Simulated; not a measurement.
# GeClC3H9, r2SCAN: a self-consistent calculation at fixed positions

Program: an electronic-structure code (development build), plane waves with its own PAW datasets. The system is an isolated atom, molecule or cluster in a periodic box.

## Input

Lengths are in Å, energies in eV and positions fractional. Keys for the starting density, mixing and convergence are left out.

```yaml
crystal:
  lattice:
    - [13.594419, 0.0, 0.0]
    - [0.0, 13.594419, 0.0]
    - [0.0, 0.0, 13.594419]
  atoms:
    - { symbol: Ge, position: [0.5, 0.5, 0.5] }
    - { symbol: Cl, position: [0.587682949, 0.587682949, 0.587682949] }
    - { symbol: C, position: [0.577689279, 0.422310721, 0.422310721] }
    - { symbol: H, position: [0.623865256, 0.376134744, 0.46883367] }
    - { symbol: H, position: [0.53116633, 0.376134744, 0.376134744] }
    - { symbol: H, position: [0.623865256, 0.46883367, 0.376134744] }
    - { symbol: C, position: [0.422310721, 0.577689279, 0.422310721] }
    - { symbol: H, position: [0.376134744, 0.623865256, 0.46883367] }
    - { symbol: H, position: [0.46883367, 0.623865256, 0.376134744] }
    - { symbol: H, position: [0.376134744, 0.53116633, 0.376134744] }
    - { symbol: C, position: [0.422310721, 0.422310721, 0.577689279] }
    - { symbol: H, position: [0.437934028, 0.437934028, 0.654764898] }
    - { symbol: H, position: [0.345235102, 0.437934028, 0.562065972] }
    - { symbol: H, position: [0.437934028, 0.345235102, 0.562065972] }
kpoints:
  mp_grid: { grid: [1, 1, 1], shift: [0.0, 0.0, 0.0] }
magnetization:
  spin_polarized: false
scf:
  occupations: { method: fermi_dirac }
  lower_state_search: "off"
hamiltonian:
  pseudopotentials: { kind: paw }
  xc: r2scan
basis:
  ecutwfc: 500
```

## Result

- Free energy: -6287.9630 eV per cell, -449.1402 eV per atom (its zero depends on the PAW datasets)
- Energy extrapolated to zero smearing: -6287.9630 eV per cell
- Valence electrons: 42
- k-points at the start of the run: 1
- Spin: not polarised

Electrons near each atom are the smooth valence density's integral over a sphere (radii in Å: Ge 1.40, Cl 1.28, C 1.06, H 0.66). The spheres may overlap, only waves up to 11 Å⁻¹ are summed, and the values aren't ionic charges.

| Atom | Electrons |
|---|---|
| Ge 1 | 14.41 |
| Cl 2 | 6.35 |
| C 3 | 4.60 |
| H 4 | 0.87 |
| H 5 | 0.87 |
| H 6 | 0.87 |
| C 7 | 4.60 |
| H 8 | 0.87 |
| H 9 | 0.87 |
| H 10 | 0.87 |
| C 11 | 4.60 |
| H 12 | 0.87 |
| H 13 | 0.87 |
| H 14 | 0.87 |

Long-wave Fourier components of the smooth valence density, as its integral over the cell times exp(-iG·r), in electrons:

| h k l | d, Å | Re | Im |
|---|---|---|---|
| 0 0 1 | 13.594 | -36.8 | 0.24 |
| 0 1 0 | 13.594 | -36.8 | 0.26 |
| 1 0 0 | 13.594 | -36.8 | 0.26 |
| 0 1 1 | 9.613 | 32.2 | -0.30 |
| 0 1 -1 | 9.613 | 32.7 | 0.00 |
| 1 0 1 | 9.613 | 32.2 | -0.30 |
| 1 0 -1 | 9.613 | 32.7 | 0.00 |
| 1 1 0 | 9.613 | 32.2 | -0.30 |
| 1 -1 0 | 9.613 | 32.7 | 0.00 |
| 1 1 1 | 7.849 | -28.3 | -2.74 |
| 1 1 -1 | 7.849 | -29.0 | 3.03 |
| 1 -1 1 | 7.849 | -29.0 | 3.10 |
| 1 -1 -1 | 7.849 | -29.0 | -3.10 |
| 0 0 2 | 6.797 | 24.3 | -0.33 |

This state isn't known to be the ground state.
